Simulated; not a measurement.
# ErB2Co3, r2SCAN: a self-consistent calculation at fixed positions

Program: an electronic-structure code (development build), plane waves with its own PAW datasets. The cell matches entry 1511011 of the Crystallography Open Database, at 0.982 times its volume per atom.

## Input

Lengths are in Å, energies in eV and positions fractional. Keys for the starting density, mixing and convergence are left out.

```yaml
crystal:
  lattice:
    - [2.48746, 4.308404, 0.0]
    - [-2.48746, 4.308404, 0.0]
    - [0.0, 0.0, 3.005226]
  atoms:
    - { symbol: Er, position: [0.0, 0.0, 0.0] }
    - { symbol: B, position: [0.3333, 0.3334, 0.0] }
    - { symbol: B, position: [0.6666, 0.6667, 0.0] }
    - { symbol: Co, position: [0.5, 0.5, 0.5] }
    - { symbol: Co, position: [0.5, 0.0, 0.5] }
    - { symbol: Co, position: [0.0, 0.5, 0.5] }
kpoints:
  mp_grid: { grid: [4, 4, 6], shift: [0.0, 0.0, 0.0] }
magnetization:
  spin_polarized: false
scf:
  occupations: { method: fermi_dirac, width: 0.1358 }
  lower_state_search: standard
hamiltonian:
  pseudopotentials: { kind: paw }
  xc: r2scan
basis:
  ecutwfc: 500
```

## Result

- Free energy: -27806.6362 eV per cell, -4634.4394 eV per atom (its zero depends on the PAW datasets)
- Energy extrapolated to zero smearing: -27806.2793 eV per cell
- Valence electrons: 79
- k-points at the start of the run: 28
- Spin: not polarised

Electrons near each atom are the smooth valence density's integral over a sphere (radii in Å: Er 1.40, B 1.15, Co 1.39). The spheres may overlap, only waves up to 11 Å⁻¹ are summed, and the values aren't ionic charges.

| Atom | Electrons |
|---|---|
| Er 1 | 20.09 |
| B 2 | 3.05 |
| B 3 | 3.05 |
| Co 4 | 17.45 |
| Co 5 | 17.45 |
| Co 6 | 17.45 |

Long-wave Fourier components of the smooth valence density, as its integral over the cell times exp(-iG·r), in electrons:

| h k l | d, Å | Re | Im |
|---|---|---|---|
| 0 1 0 | 4.308 | 0.91 | 0.00 |
| 1 0 0 | 4.308 | 0.91 | 0.00 |
| 1 1 0 | 4.308 | 0.91 | 0.00 |
| 0 0 1 | 3.005 | -20.6 | 0.00 |
| 1 -1 0 | 2.487 | 3.10 | 0.00 |
| 1 2 0 | 2.487 | 3.10 | 0.00 |
| 2 1 0 | 2.487 | 3.10 | 0.00 |
| 0 1 1 | 2.465 | 22.8 | 0.00 |
| 0 1 -1 | 2.465 | 22.8 | 0.00 |
| 1 0 1 | 2.465 | 22.8 | 0.00 |
| 1 0 -1 | 2.465 | 22.8 | 0.00 |
| 1 1 1 | 2.465 | 22.8 | 0.00 |
| 1 1 -1 | 2.465 | 22.8 | 0.00 |
| 0 2 0 | 2.154 | 40.8 | 0.00 |

This state isn't known to be the ground state.
